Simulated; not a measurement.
# Sb2S4Cd2Br2, r2SCAN: a self-consistent calculation at fixed positions

Program: an electronic-structure code (development build), plane waves with its own PAW datasets. The cell is a crystal's, with a point defect. It was generated, and needn't be a real material.

## Input

Lengths are in Å, energies in eV and positions fractional. Keys for the starting density, mixing and convergence are left out.

```yaml
crystal:
  lattice:
    - [0.023192, 3.947531, -0.071669]
    - [6.50414, -1.935601, -0.016872]
    - [0.267201, 0.177209, -9.733581]
  atoms:
    - { symbol: Sb, position: [0.317623, 0.568831, 0.296944] }
    - { symbol: S, position: [0.705782, 0.430999, 0.681736] }
    - { symbol: Cd, position: [0.023546, 0.000845, 0.999508] }
    - { symbol: Cd, position: [0.97352, 0.012349, 0.504561] }
    - { symbol: Br, position: [0.353778, 0.747331, 0.930531] }
    - { symbol: Br, position: [0.584506, 0.262703, 0.077208] }
    - { symbol: S, position: [0.389457, 0.732807, 0.552042] }
    - { symbol: Sb, position: [0.660197, 0.294777, 0.46073] }
    - { symbol: S, position: [0.926914, 0.838042, 0.259731] }
    - { symbol: S, position: [0.108302, 0.17196, 0.735564] }
kpoints:
  mp_grid: { grid: [5, 3, 2], shift: [0.5, 0.0, 0.5] }
magnetization:
  spin_polarized: false
scf:
  occupations: { method: fermi_dirac, width: 0.0679 }
  lower_state_search: "off"
hamiltonian:
  pseudopotentials: { kind: paw }
  xc: r2scan
basis:
  ecutwfc: 500
```

## Result

- Free energy: -38744.9366 eV per cell, -3874.4937 eV per atom (its zero depends on the PAW datasets)
- Energy extrapolated to zero smearing: -38744.9085 eV per cell
- Valence electrons: 108
- k-points at the start of the run: 15
- Spin: not polarised

Electrons near each atom are the smooth valence density's integral over a sphere (radii in Å: Sb 1.40, S 1.32, Cd 1.40, Br 1.40). The spheres may overlap, only waves up to 11 Å⁻¹ are summed, and the values aren't ionic charges.

| Atom | Electrons |
|---|---|
| Sb 1 | 12.87 |
| S 2 | 5.06 |
| Cd 3 | 18.68 |
| Cd 4 | 18.87 |
| Br 5 | 6.13 |
| Br 6 | 6.12 |
| S 7 | 5.16 |
| Sb 8 | 13.26 |
| S 9 | 5.29 |
| S 10 | 5.10 |

Long-wave Fourier components of the smooth valence density, as the integral over the cell of the density times exp(-iG·r), in electrons:

| h k l | d, Å | Re | Im |
|---|---|---|---|
| 0 0 1 | 9.726 | -14.5 | -9.74 |
| 0 1 0 | 6.512 | 20.1 | -5.73 |
| 0 1 1 | 5.501 | 13.5 | 16.0 |
| 0 1 -1 | 5.325 | 2.43 | -0.04 |
| 0 0 2 | 4.863 | 32.5 | 4.91 |
| 0 1 2 | 3.964 | 30.2 | -14.5 |
| 0 1 -2 | 3.832 | 38.0 | -4.96 |
| 1 0 0 | 3.787 | 16.7 | -1.14 |
| 1 -1 0 | 3.765 | 21.7 | 1.96 |
| 1 0 1 | 3.584 | 0.80 | -6.31 |
| 1 -1 1 | 3.540 | 8.02 | -2.77 |
| 1 -1 -1 | 3.483 | 0.12 | -4.25 |
| 1 0 -1 | 3.477 | 6.88 | -14.4 |
| 0 2 0 | 3.256 | 15.6 | -2.24 |

This state isn't known to be the ground state.
